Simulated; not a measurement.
# O7SrNb2Li2Fe, r2SCAN: a self-consistent calculation at fixed positions

Program: an electronic-structure code (development build), plane waves with its own PAW datasets. The cell is a crystal's, with a point defect. It was generated, and needn't be a real material.

## Input

Lengths are in Å, energies in eV and positions fractional. Keys for the starting density, mixing and convergence are left out.

```yaml
crystal:
  lattice:
    - [-2.96765, 2.967611, -0.143009]
    - [3.236048, -0.191803, 9.631167]
    - [2.87447, 2.874554, 0.05265]
  atoms:
    - { symbol: O, position: [0.338097, 0.564272, 0.728008] }
    - { symbol: O, position: [0.73944, 0.417186, 0.238361] }
    - { symbol: Sr, position: [0.977027, 0.991377, 0.060005] }
    - { symbol: O, position: [0.499119, 0.99761, 0.557488] }
    - { symbol: Nb, position: [0.406362, 0.775896, 0.596097] }
    - { symbol: Nb, position: [0.615364, 0.221276, 0.357375] }
    - { symbol: Li, position: [0.226055, 0.491956, 0.280125] }
    - { symbol: Li, position: [0.738481, 0.496192, 0.690355] }
    - { symbol: O, position: [0.149491, 0.20141, 0.426819] }
    - { symbol: O, position: [0.468526, 0.793592, 0.129839] }
    - { symbol: O, position: [0.840788, 0.796041, 0.580363] }
    - { symbol: O, position: [0.58036, 0.245803, 0.893522] }
    - { symbol: Fe, position: [0.222296, 0.322813, 0.671142] }
kpoints:
  mp_grid: { grid: [5, 2, 5], shift: [0.5, 0.0, 0.0] }
magnetization:
  spin_polarized: false
scf:
  occupations: { method: gaussian, width: 0.1692 }
  lower_state_search: "off"
hamiltonian:
  pseudopotentials: { kind: paw }
  xc: r2scan
basis:
  ecutwfc: 500
```

## Result

- Free energy: -21566.1363 eV per cell, -1658.9336 eV per atom (its zero depends on the PAW datasets)
- Energy extrapolated to zero smearing: -21566.0968 eV per cell
- Valence electrons: 100
- k-points at the start of the run: 26
- Spin: not polarised

Electrons near each atom are the smooth valence density's integral over a sphere (radii in Å: O 0.95, Sr 1.40, Nb 1.40, Li 1.40, Fe 1.40). The spheres may overlap, only waves up to 11 Å⁻¹ are summed, and the values aren't ionic charges.

| Atom | Electrons |
|---|---|
| O 1 | 5.67 |
| O 2 | 5.76 |
| Sr 3 | 8.03 |
| O 4 | 5.70 |
| Nb 5 | 12.02 |
| Nb 6 | 12.19 |
| Li 7 | 3.35 |
| Li 8 | 3.03 |
| O 9 | 5.89 |
| O 10 | 5.79 |
| O 11 | 5.83 |
| O 12 | 5.82 |
| Fe 13 | 16.38 |

Long-wave Fourier components of the smooth valence density, as its integral over the cell times exp(-iG·r), in electrons:

| h k l | d, Å | Re | Im |
|---|---|---|---|
| 0 1 0 | 9.514 | 1.24 | -14.2 |
| 0 2 0 | 4.757 | -21.8 | 15.1 |
| 1 -1 0 | 4.151 | 2.27 | 10.3 |
| 1 0 0 | 4.034 | -17.2 | -8.55 |
| 0 1 1 | 3.995 | -1.96 | -3.70 |
| 0 0 1 | 3.954 | -20.7 | 8.64 |
| 1 -2 0 | 3.611 | 11.3 | 4.03 |
| 0 2 1 | 3.462 | 8.88 | -6.94 |
| 1 1 0 | 3.391 | -2.20 | 1.85 |
| 0 1 -1 | 3.383 | 3.40 | 9.32 |
| 0 3 0 | 3.171 | -2.42 | 3.81 |
| 1 0 1 | 2.919 | 19.5 | 5.41 |
| 1 -3 0 | 2.918 | 1.98 | -7.82 |
| 1 -1 -1 | 2.915 | 9.73 | -14.8 |

This state isn't known to be the ground state.
